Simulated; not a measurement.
# PPu, a composed functional: a self-consistent calculation at fixed positions

Program: an electronic-structure code (development build), plane waves with its own PAW datasets. The cell matches entry 1537739 of the Crystallography Open Database, at 1.040 times its volume per atom.

## Input

Lengths are in Å, energies in eV and positions fractional. Keys for the starting density, mixing and convergence are left out.

```yaml
crystal:
  lattice:
    - [0.0, 2.868849, 2.868849]
    - [2.868849, 0.0, 2.868849]
    - [2.868849, 2.868849, 0.0]
  atoms:
    - { symbol: P, position: [0.5, 0.5, 0.5] }
    - { symbol: Pu, position: [0.0, 0.0, 0.0] }
kpoints:
  mp_grid: { grid: [3, 3, 3], shift: [0, 0, 0] }
magnetization:
  spin_polarized: false
scf:
  occupations: { method: fermi_dirac }
hamiltonian:
  pseudopotentials: { kind: paw }
  xc:
    exchange: pbe
    correlation: pbe
    exx: { coeff: 0.382, omega: 0.114 }
basis:
  ecutwfc: 420
```

## Result

The hybrid ran on the mesh above. Its free energy and density were then corrected to a 5×5×5 mesh, by adding the change that a PBE run showed between the two meshes.

- Free energy: -15824.8307 eV per cell, -7912.4154 eV per atom (its zero depends on the PAW datasets)
- Valence electrons: 21
- Spin: not polarised

Electrons near each atom are the smooth valence density's integral over a sphere (radii in Å: P 1.39, Pu 1.40). The spheres may overlap, only waves up to 11 Å⁻¹ are summed, and the values aren't ionic charges.

| Atom | Electrons |
|---|---|
| P 1 | 4.71 |
| Pu 2 | 13.05 |

Long-wave Fourier components of the smooth valence density, as the integral over the cell of the density times exp(-iG·r), in electrons:

| h k l | d, Å | Re | Im |
|---|---|---|---|
| 0 0 1 | 3.313 | 5.93 | 0.00 |
| 0 1 0 | 3.313 | 6.02 | 0.00 |
| 1 0 0 | 3.313 | 6.02 | 0.00 |
| 1 1 1 | 3.313 | 6.00 | 0.00 |
| 0 1 1 | 2.869 | 8.49 | 0.00 |
| 1 0 1 | 2.869 | 8.49 | 0.00 |
| 1 1 0 | 2.869 | 8.49 | 0.00 |
| 0 1 -1 | 2.029 | 3.91 | 0.00 |
| 1 0 -1 | 2.029 | 3.91 | 0.00 |
| 1 1 2 | 2.029 | 3.84 | 0.00 |
| 1 2 1 | 2.029 | 3.90 | 0.00 |
| 1 -1 0 | 2.029 | 3.90 | 0.00 |
| 2 1 1 | 2.029 | 3.90 | 0.00 |
| 0 1 2 | 1.730 | 2.29 | 0.00 |

A later search on this cell and these settings reached a lower state, so the state above isn't the ground state.
